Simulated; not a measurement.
# SbPb, PBE: a self-consistent calculation at fixed positions

Program: an electronic-structure code (development build), plane waves with its own PAW datasets. The cell is a known structure type with other elements put in, at an estimated volume. It was generated, and needn't be a real material.

## Input

Lengths are in Å, energies in eV and positions fractional. Keys for the starting density, mixing and convergence are left out.

```yaml
crystal:
  lattice:
    - [0.0, 3.17908, 3.17908]
    - [3.17908, 0.0, 3.17908]
    - [3.17908, 3.17908, 0.0]
  atoms:
    - { symbol: Sb, position: [0.5, 0.5, 0.5] }
    - { symbol: Pb, position: [0.0, 0.0, 0.0] }
kpoints:
  mp_grid: { grid: [5, 5, 5], shift: [0.0, 0.0, 0.0] }
magnetization:
  spin_polarized: false
scf:
  occupations: { method: cold, width: 0.2978 }
  lower_state_search: "off"
hamiltonian:
  pseudopotentials: { kind: paw }
  xc: pbe
basis:
  ecutwfc: 420
```

## Result

- Free energy: -18390.7271 eV per cell, -9195.3636 eV per atom (its zero depends on the PAW datasets)
- Energy extrapolated to zero smearing: -18390.7207 eV per cell
- Valence electrons: 29
- k-points at the start of the run: 10
- Spin: not polarised

Electrons near each atom are the smooth valence density's integral over a sphere (radii in Å: Sb 1.40, Pb 1.40). The spheres may overlap, only waves up to 11 Å⁻¹ are summed, and the values aren't ionic charges.

| Atom | Electrons |
|---|---|
| Sb 1 | 13.03 |
| Pb 2 | 11.97 |

Long-wave Fourier components of the smooth valence density, as its integral over the cell times exp(-iG·r), in electrons:

| h k l | d, Å | Re | Im |
|---|---|---|---|
| 0 0 1 | 3.671 | -1.34 | 0.00 |
| 0 1 0 | 3.671 | -1.34 | 0.00 |
| 1 0 0 | 3.671 | -1.34 | 0.00 |
| 1 1 1 | 3.671 | -1.34 | 0.00 |
| 0 1 1 | 3.179 | 17.2 | 0.00 |
| 1 0 1 | 3.179 | 17.2 | 0.00 |
| 1 1 0 | 3.179 | 17.2 | 0.00 |
| 0 1 -1 | 2.248 | 11.8 | 0.00 |
| 1 0 -1 | 2.248 | 11.8 | 0.00 |
| 1 1 2 | 2.248 | 11.8 | 0.00 |
| 1 2 1 | 2.248 | 11.8 | 0.00 |
| 1 -1 0 | 2.248 | 11.8 | 0.00 |
| 2 1 1 | 2.248 | 11.8 | 0.00 |
| 0 1 2 | 1.917 | -1.59 | 0.00 |

This state isn't known to be the ground state.
